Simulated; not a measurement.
# PBO4, a composed functional: a self-consistent calculation at fixed positions

Program: an electronic-structure code (development build), plane waves with its own PAW datasets. The cell matches entry 1010299 of the Crystallography Open Database, at 1.018 times its volume per atom.

## Input

Lengths are in Å, energies in eV and positions fractional. Keys for the starting density, mixing and convergence are left out.

```yaml
crystal:
  lattice:
    - [0.0, 4.357116, 0.0]
    - [4.357116, 0.0, 0.0]
    - [2.178558, 2.178558, -3.339249]
  atoms:
    - { symbol: P, position: [0.0, 0.0, 0.0] }
    - { symbol: B, position: [0.75, 0.25, 0.5] }
    - { symbol: O, position: [0.391, 0.269, 0.738] }
    - { symbol: O, position: [0.731, 0.129, 0.262] }
    - { symbol: O, position: [0.871, 0.993, 0.738] }
    - { symbol: O, position: [0.007, 0.609, 0.262] }
kpoints:
  mp_grid: { grid: [3, 3, 4], shift: [0, 0, 0] }
magnetization:
  spin_polarized: false
scf:
  occupations: { method: fermi_dirac }
hamiltonian:
  pseudopotentials: { kind: paw }
  xc: { preset: r2scan0, exx: 0.352 }
basis:
  ecutwfc: 500
```

## Result

The hybrid ran on the mesh above. Its free energy and density were then corrected to a 5×5×5 mesh, by adding the change that an r2SCAN run showed between the two meshes.

- Free energy: -3192.3311 eV per cell, -532.0552 eV per atom (its zero depends on the PAW datasets)
- Valence electrons: 32
- k-points at the start of the run: 19
- Spin: not polarised

Electrons near each atom are the smooth valence density's integral over a sphere (radii in Å: P 1.39, B 1.15, O 0.95). The spheres may overlap, only waves up to 11 Å⁻¹ are summed, and the values aren't ionic charges.

| Atom | Electrons |
|---|---|
| P 1 | 9.35 |
| B 2 | 5.29 |
| O 3 | 6.08 |
| O 4 | 6.08 |
| O 5 | 6.08 |
| O 6 | 6.08 |

Long-wave Fourier components of the smooth valence density, as its integral over the cell times exp(-iG·r), in electrons:

| h k l | d, Å | Re | Im |
|---|---|---|---|
| 0 1 0 | 3.649 | 5.98 | -6.59 |
| 0 1 1 | 3.649 | 5.98 | 6.58 |
| 1 0 0 | 3.649 | 5.98 | 6.58 |
| 1 0 1 | 3.649 | 5.98 | -6.58 |
| 0 0 1 | 3.339 | -0.90 | 0.00 |
| 1 1 1 | 3.081 | -0.34 | 0.00 |
| 1 -1 0 | 3.081 | -0.34 | 0.00 |
| 1 1 0 | 2.264 | 1.24 | 11.0 |
| 1 1 2 | 2.264 | 1.24 | -11.0 |
| 1 -1 1 | 2.264 | 1.24 | 11.0 |
| 1 -1 -1 | 2.264 | 1.24 | -11.0 |
| 0 2 1 | 2.179 | -6.80 | 0.00 |
| 2 0 1 | 2.179 | -6.80 | 0.00 |
| 0 1 2 | 1.982 | -2.55 | 2.35 |

This state isn't known to be the ground state.
